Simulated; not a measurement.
# N4Ge4Ce2, PBE: a self-consistent calculation at fixed positions

Program: an electronic-structure code (development build), plane waves with its own PAW datasets. The cell is a known structure type with other elements put in, at an estimated volume. It was generated, and needn't be a real material.

## Input

Lengths are in Å, energies in eV and positions fractional. Keys for the starting density, mixing and convergence are left out.

```yaml
crystal:
  lattice:
    - [4.107824, 0.0, 0.0]
    - [0.0, 4.107824, 0.0]
    - [0.0, 0.0, 9.775459]
  atoms:
    - { symbol: "N", position: [0.0, 0.0, 0.0] }
    - { symbol: "N", position: [0.5, 0.5, 0.0] }
    - { symbol: Ge, position: [0.0, 0.5, 0.86] }
    - { symbol: Ge, position: [0.5, 0.0, 0.14] }
    - { symbol: Ce, position: [0.0, 0.5, 0.26] }
    - { symbol: Ce, position: [0.5, 0.0, 0.74] }
    - { symbol: Ge, position: [0.0, 0.0, 0.5] }
    - { symbol: Ge, position: [0.5, 0.5, 0.5] }
    - { symbol: "N", position: [0.0, 0.5, 0.63] }
    - { symbol: "N", position: [0.5, 0.0, 0.37] }
kpoints:
  mp_grid: { grid: [5, 5, 2], shift: [0.5, 0.5, 0.5] }
magnetization:
  spin_polarized: false
scf:
  occupations: { method: fermi_dirac, width: 0.0665 }
  lower_state_search: "off"
hamiltonian:
  pseudopotentials: { kind: paw }
  xc: pbe
basis:
  ecutwfc: 420
```

## Result

- Free energy: -31859.8367 eV per cell, -3185.9837 eV per atom (its zero depends on the PAW datasets)
- Energy extrapolated to zero smearing: -31859.7011 eV per cell
- Valence electrons: 100
- k-points at the start of the run: 6
- Spin: not polarised

Electrons near each atom are the smooth valence density's integral over a sphere (radii in Å: N 1.02, Ge 1.40, Ce 1.40). The spheres may overlap, only waves up to 11 Å⁻¹ are summed, and the values aren't ionic charges.

| Atom | Electrons |
|---|---|
| N 1 | 4.39 |
| N 2 | 4.39 |
| Ge 3 | 12.73 |
| Ge 4 | 12.73 |
| Ce 5 | 9.40 |
| Ce 6 | 9.40 |
| Ge 7 | 12.87 |
| Ge 8 | 12.87 |
| N 9 | 4.53 |
| N 10 | 4.53 |

Long-wave Fourier components of the smooth valence density, as its integral over the cell times exp(-iG·r), in electrons:

| h k l | d, Å | Re | Im |
|---|---|---|---|
| 0 0 1 | 9.775 | -7.99 | 0.00 |
| 0 0 2 | 4.888 | 11.5 | 0.00 |
| 0 1 1 | 3.787 | 0.00 | -9.72 |
| 0 1 -1 | 3.787 | 0.00 | 9.72 |
| 1 0 1 | 3.787 | 0.00 | 9.72 |
| 1 0 -1 | 3.787 | 0.00 | -9.72 |
| 0 0 3 | 3.259 | -22.9 | 0.00 |
| 0 1 2 | 3.145 | 0.00 | -13.8 |
| 0 1 -2 | 3.145 | 0.00 | 13.8 |
| 1 0 2 | 3.145 | 0.00 | 13.8 |
| 1 0 -2 | 3.145 | 0.00 | -13.8 |
| 1 1 0 | 2.905 | -8.51 | 0.00 |
| 1 -1 0 | 2.905 | -8.51 | 0.00 |
| 1 1 1 | 2.784 | -19.0 | 0.00 |

This state isn't known to be the ground state.
